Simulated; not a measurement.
# Nb4Ni4Si4, PBE: a self-consistent calculation at fixed positions

Program: an electronic-structure code (development build), plane waves with its own PAW datasets. The cell is a known structure type with other elements put in, then strained and with its atoms displaced. It was generated, and needn't be a real material.

## Input

Lengths are in Å, energies in eV and positions fractional. Keys for the starting density, mixing and convergence are left out.

```yaml
crystal:
  lattice:
    - [6.183118, -0.033366, -0.264958]
    - [-0.019866, 3.80855, -0.008057]
    - [-0.304013, -0.015528, 6.959786]
  atoms:
    - { symbol: Nb, position: [0.053335, 0.235022, 0.130905] }
    - { symbol: Nb, position: [0.496976, 0.763411, 0.691874] }
    - { symbol: Nb, position: [0.522858, 0.199, 0.351253] }
    - { symbol: Nb, position: [0.98371, 0.751382, 0.835886] }
    - { symbol: Ni, position: [0.166354, 0.29571, 0.506281] }
    - { symbol: Ni, position: [0.357814, 0.709784, 0.077636] }
    - { symbol: Ni, position: [0.635891, 0.221384, 0.920071] }
    - { symbol: Ni, position: [0.902528, 0.763777, 0.463017] }
    - { symbol: Si, position: [0.768293, 0.216597, 0.626468] }
    - { symbol: Si, position: [0.733018, 0.783265, 0.111388] }
    - { symbol: Si, position: [0.292253, 0.242165, 0.868826] }
    - { symbol: Si, position: [0.253782, 0.697632, 0.350839] }
kpoints:
  mp_grid: { grid: [3, 5, 3], shift: [0.0, 0.5, 0.5] }
magnetization:
  spin_polarized: false
scf:
  occupations: { method: fermi_dirac }
  lower_state_search: "off"
hamiltonian:
  pseudopotentials: { kind: paw }
  xc: pbe
basis:
  ecutwfc: 420
```

## Result

- Free energy: -44115.6514 eV per cell, -3676.3043 eV per atom (its zero depends on the PAW datasets)
- Energy extrapolated to zero smearing: -44115.5269 eV per cell
- Valence electrons: 140
- k-points at the start of the run: 23
- Spin: not polarised

Electrons near each atom are the smooth valence density's integral over a sphere (radii in Å: Nb 1.40, Ni 1.38, Si 1.40). The spheres may overlap, only waves up to 11 Å⁻¹ are summed, and the values aren't ionic charges.

| Atom | Electrons |
|---|---|
| Nb 1 | 11.58 |
| Nb 2 | 11.53 |
| Nb 3 | 11.58 |
| Nb 4 | 11.53 |
| Ni 5 | 18.19 |
| Ni 6 | 18.35 |
| Ni 7 | 18.40 |
| Ni 8 | 17.94 |
| Si 9 | 4.14 |
| Si 10 | 3.82 |
| Si 11 | 4.13 |
| Si 12 | 4.69 |

Long-wave Fourier components of the smooth valence density, as its integral over the cell times exp(-iG·r), in electrons:

| h k l | d, Å | Re | Im |
|---|---|---|---|
| 0 0 1 | 6.940 | -0.39 | -0.14 |
| 1 0 0 | 6.165 | -0.78 | -6.36 |
| 1 0 -1 | 4.821 | -7.42 | 4.84 |
| 1 0 1 | 4.423 | -30.0 | -0.85 |
| 0 1 0 | 3.808 | 0.58 | 0.65 |
| 0 0 2 | 3.470 | 30.7 | 6.97 |
| 0 1 -1 | 3.346 | 4.89 | -0.83 |
| 0 1 1 | 3.332 | -2.54 | 1.51 |
| 1 -1 0 | 3.256 | -1.96 | 4.65 |
| 1 1 0 | 3.224 | -3.44 | 15.3 |
| 1 0 -2 | 3.142 | 32.5 | -6.26 |
| 2 0 0 | 3.083 | 14.4 | -3.15 |
| 1 -1 -1 | 2.996 | -33.4 | 8.16 |
| 1 1 -1 | 2.981 | 38.5 | -6.85 |

This state isn't known to be the ground state.
